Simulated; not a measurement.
# Ca2SbMnO6, PBE +U: a self-consistent calculation at fixed positions

Program: an electronic-structure code (development build), plane waves with its own PAW datasets. The cell is a known structure type with other elements put in, at an estimated volume. It was generated, and needn't be a real material.

## Input

Lengths are in Å, energies in eV and positions fractional. Keys for the starting density, mixing and convergence are left out.

```yaml
crystal:
  lattice:
    - [0.0, 5.373435, 0.0]
    - [5.373435, 0.0, 0.0]
    - [2.686718, 2.686718, -3.908527]
  atoms:
    - { symbol: Ca, position: [0.258, 0.758, 0.484] }
    - { symbol: Ca, position: [0.758, 0.258, 0.484] }
    - { symbol: Sb, position: [0.001, 0.001, 0.998] }
    - { symbol: Mn, position: [0.496, 0.496, 0.008] }
    - { symbol: O, position: [0.767, 0.767, 0.466] }
    - { symbol: O, position: [0.232, 0.232, 0.536] }
    - { symbol: O, position: [0.263, 0.263, 0.956] }
    - { symbol: O, position: [0.263, 0.781, 0.956] }
    - { symbol: O, position: [0.781, 0.781, 0.956] }
    - { symbol: O, position: [0.781, 0.263, 0.956] }
kpoints:
  mp_grid: { grid: [4, 4, 5], shift: [0.5, 0.5, 0.5] }
magnetization:
  spin_polarized: true
scf:
  occupations: { method: fermi_dirac }
hamiltonian:
  pseudopotentials: { kind: paw }
  xc: pbe
  hubbard:
    projectors: all-electron-ortho-atomic
    sites: [{ species: Mn, l: d, u_eff: 1.29 }]
    double_counting: amf
basis:
  ecutwfc: 420
```

## Result

- Free energy: -17425.2466 eV per cell, -1742.5247 eV per atom (its zero depends on the PAW datasets)
- Energy extrapolated to zero smearing: -17425.2354 eV per cell
- Valence electrons: 86
- k-points at the start of the run: 26
- Spin: collinear
- Total spin moment of the cell: about 4.0 μB

Electrons near each atom are the smooth valence density's integral over a sphere (radii in Å: Ca 1.40, Sb 1.40, Mn 1.40, O 0.95). The spheres may overlap, only waves up to 11 Å⁻¹ are summed, and the values aren't ionic charges. The spin moments are the program's own, from other spheres that don't overlap.

| Atom | Electrons | Spin moment, μB |
|---|---|---|
| Ca 1 | 8.38 | 0.00 |
| Ca 2 | 8.38 | 0.00 |
| Sb 3 | 15.64 | 0.01 |
| Mn 4 | 14.90 | 3.20 |
| O 5 | 5.83 | 0.04 |
| O 6 | 5.87 | 0.07 |
| O 7 | 5.85 | 0.04 |
| O 8 | 5.85 | 0.04 |
| O 9 | 5.85 | 0.04 |
| O 10 | 5.85 | 0.04 |

Eigenvalues of the Hubbard occupation matrices (spin up; spin down):

- Mn 4 3d: 0.48 0.91 0.99 0.99 1.00; 0.11 0.11 0.12 0.19 0.26

Long-wave Fourier components of the smooth valence density, as its integral over the cell times exp(-iG·r), in electrons:

| h k l | d, Å | Re | Im |
|---|---|---|---|
| 0 1 0 | 4.428 | 1.31 | -0.55 |
| 0 1 1 | 4.428 | 1.31 | 0.55 |
| 1 0 0 | 4.428 | 1.31 | -0.55 |
| 1 0 1 | 4.428 | 1.31 | 0.55 |
| 0 0 1 | 3.909 | 18.4 | 3.92 |
| 1 1 1 | 3.800 | 18.8 | 0.00 |
| 1 -1 0 | 3.800 | 18.8 | 0.00 |
| 1 1 0 | 2.724 | 19.6 | -0.66 |
| 1 1 2 | 2.724 | 19.6 | 0.66 |
| 1 -1 1 | 2.724 | 19.6 | 0.66 |
| 1 -1 -1 | 2.724 | 19.6 | -0.66 |
| 0 2 1 | 2.687 | 19.4 | 0.00 |
| 2 0 1 | 2.687 | 19.4 | 0.00 |
| 0 1 2 | 2.345 | -3.19 | 1.14 |

This state isn't known to be the ground state.
